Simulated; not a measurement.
# S2Br2Cu2, PBE: a self-consistent calculation at fixed positions

Program: an electronic-structure code (development build), plane waves with its own PAW datasets. The cell is a known structure type with other elements put in, at an estimated volume. It was generated, and needn't be a real material.

## Input

Lengths are in Å, energies in eV and positions fractional. Keys for the starting density, mixing and convergence are left out.

```yaml
crystal:
  lattice:
    - [2.191859, 3.595513, 0.0]
    - [2.191859, -3.595513, 0.0]
    - [0.0, 0.0, -8.627073]
  atoms:
    - { symbol: S, position: [0.8, 0.2, 0.75] }
    - { symbol: S, position: [0.2, 0.8, 0.25] }
    - { symbol: Br, position: [0.0, 0.0, 0.0] }
    - { symbol: Br, position: [0.0, 0.0, 0.5] }
    - { symbol: Cu, position: [0.46, 0.54, 0.75] }
    - { symbol: Cu, position: [0.54, 0.46, 0.25] }
kpoints:
  mp_grid: { grid: [5, 5, 2], shift: [0.5, 0.5, 0.5] }
magnetization:
  spin_polarized: false
scf:
  occupations: { method: fermi_dirac }
  lower_state_search: "off"
hamiltonian:
  pseudopotentials: { kind: paw }
  xc: pbe
basis:
  ecutwfc: 420
```

## Result

- Free energy: -20619.7104 eV per cell, -3436.6184 eV per atom (its zero depends on the PAW datasets)
- Energy extrapolated to zero smearing: -20619.6842 eV per cell
- Valence electrons: 64
- k-points at the start of the run: 9
- Spin: not polarised

Electrons near each atom are the smooth valence density's integral over a sphere (radii in Å: S 1.32, Br 1.40, Cu 1.40). The spheres may overlap, only waves up to 11 Å⁻¹ are summed, and the values aren't ionic charges.

| Atom | Electrons |
|---|---|
| S 1 | 5.21 |
| S 2 | 5.21 |
| Br 3 | 5.95 |
| Br 4 | 5.95 |
| Cu 5 | 18.22 |
| Cu 6 | 18.22 |

Long-wave Fourier components of the smooth valence density, as its integral over the cell times exp(-iG·r), in electrons:

| h k l | d, Å | Re | Im |
|---|---|---|---|
| 0 0 2 | 4.314 | -31.8 | 0.00 |
| 0 1 0 | 3.743 | -20.7 | 0.00 |
| 1 0 0 | 3.743 | -20.7 | 0.00 |
| 1 -1 0 | 3.595 | 29.3 | 0.00 |
| 0 1 1 | 3.434 | -1.74 | 0.00 |
| 0 1 -1 | 3.434 | 1.74 | 0.00 |
| 1 0 1 | 3.434 | 1.74 | 0.00 |
| 1 0 -1 | 3.434 | -1.74 | 0.00 |
| 1 -1 1 | 3.319 | -18.0 | 0.00 |
| 1 -1 -1 | 3.319 | 18.0 | 0.00 |
| 0 1 2 | 2.827 | 31.0 | 0.00 |
| 0 1 -2 | 2.827 | 31.0 | 0.00 |
| 1 0 2 | 2.827 | 31.0 | 0.00 |
| 1 0 -2 | 2.827 | 31.0 | 0.00 |

This state isn't known to be the ground state.
